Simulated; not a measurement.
# Pt5SbO, r2SCAN with spin-orbit coupling: a self-consistent calculation at fixed positions

Program: an electronic-structure code (development build), plane waves with its own PAW datasets. The cell is a known structure type with other elements put in, then strained and with its atoms displaced. It was generated, and needn't be a real material.

## Input

Lengths are in Å, energies in eV and positions fractional. Keys for the starting density, mixing and convergence are left out.

```yaml
crystal:
  lattice:
    - [3.887021, 0.031123, -0.059303]
    - [0.031123, 3.899325, 0.06177]
    - [-0.106994, 0.111445, 7.023246]
  atoms:
    - { symbol: Pt, position: [0.080101, 0.502988, 0.263998] }
    - { symbol: Pt, position: [0.555564, 0.974842, 0.285354] }
    - { symbol: Pt, position: [0.986743, 0.530702, 0.702011] }
    - { symbol: Pt, position: [0.538545, 0.953879, 0.739202] }
    - { symbol: Pt, position: [0.078942, 0.001652, 0.003357] }
    - { symbol: Sb, position: [0.002723, 0.027116, 0.495897] }
    - { symbol: O, position: [0.484579, 0.470694, 0.99646] }
kpoints:
  mp_grid: { grid: [5, 5, 3], shift: [0.0, 0.0, 0.0] }
magnetization:
  noncollinear: true
  spin_orbit: true
scf:
  occupations: { method: methfessel_paxton, width: 0.2121 }
hamiltonian:
  pseudopotentials: { kind: paw_fr }
  xc: r2scan
basis:
  ecutwfc: 500
```

## Result

- Free energy: -69609.2450 eV per cell, -9944.1779 eV per atom (its zero depends on the PAW datasets)
- Energy extrapolated to zero smearing: -69609.2437 eV per cell
- Valence electrons: 111
- k-points at the start of the run: 38
- Spin: spinor wavefunctions, with every site's spin moment under 0.01 μB

Electrons near each atom are the smooth valence density's integral over a sphere (radii in Å: Pt 1.40, Sb 1.40, O 0.95). The spheres may overlap, only waves up to 11 Å⁻¹ are summed, and the values aren't ionic charges.

| Atom | Electrons |
|---|---|
| Pt 1 | 17.22 |
| Pt 2 | 17.37 |
| Pt 3 | 17.37 |
| Pt 4 | 17.25 |
| Pt 5 | 16.98 |
| Sb 6 | 14.11 |
| O 7 | 5.37 |

Long-wave Fourier components of the smooth valence density, as its integral over the cell times exp(-iG·r), in electrons:

| h k l | d, Å | Re | Im |
|---|---|---|---|
| 0 0 1 | 7.018 | -2.32 | -0.88 |
| 0 1 0 | 3.897 | 18.2 | 5.79 |
| 1 0 0 | 3.885 | 16.6 | -4.37 |
| 0 0 2 | 3.509 | -18.5 | -0.99 |
| 0 1 1 | 3.455 | -4.64 | -0.71 |
| 1 0 -1 | 3.445 | 0.71 | -6.68 |
| 0 1 -1 | 3.362 | 2.57 | -0.71 |
| 1 0 1 | 3.356 | -10.6 | -7.04 |
| 1 1 0 | 2.775 | -17.7 | 2.32 |
| 1 -1 0 | 2.729 | -14.5 | 7.97 |
| 0 1 2 | 2.650 | 13.8 | -1.61 |
| 1 0 -2 | 2.645 | 13.5 | 0.31 |
| 1 -1 -1 | 2.582 | 3.82 | -6.17 |
| 1 1 1 | 2.581 | 16.1 | -4.53 |

A later search on this cell and these settings reached a state 4.7 meV per atom lower, so the state above isn't the ground state.
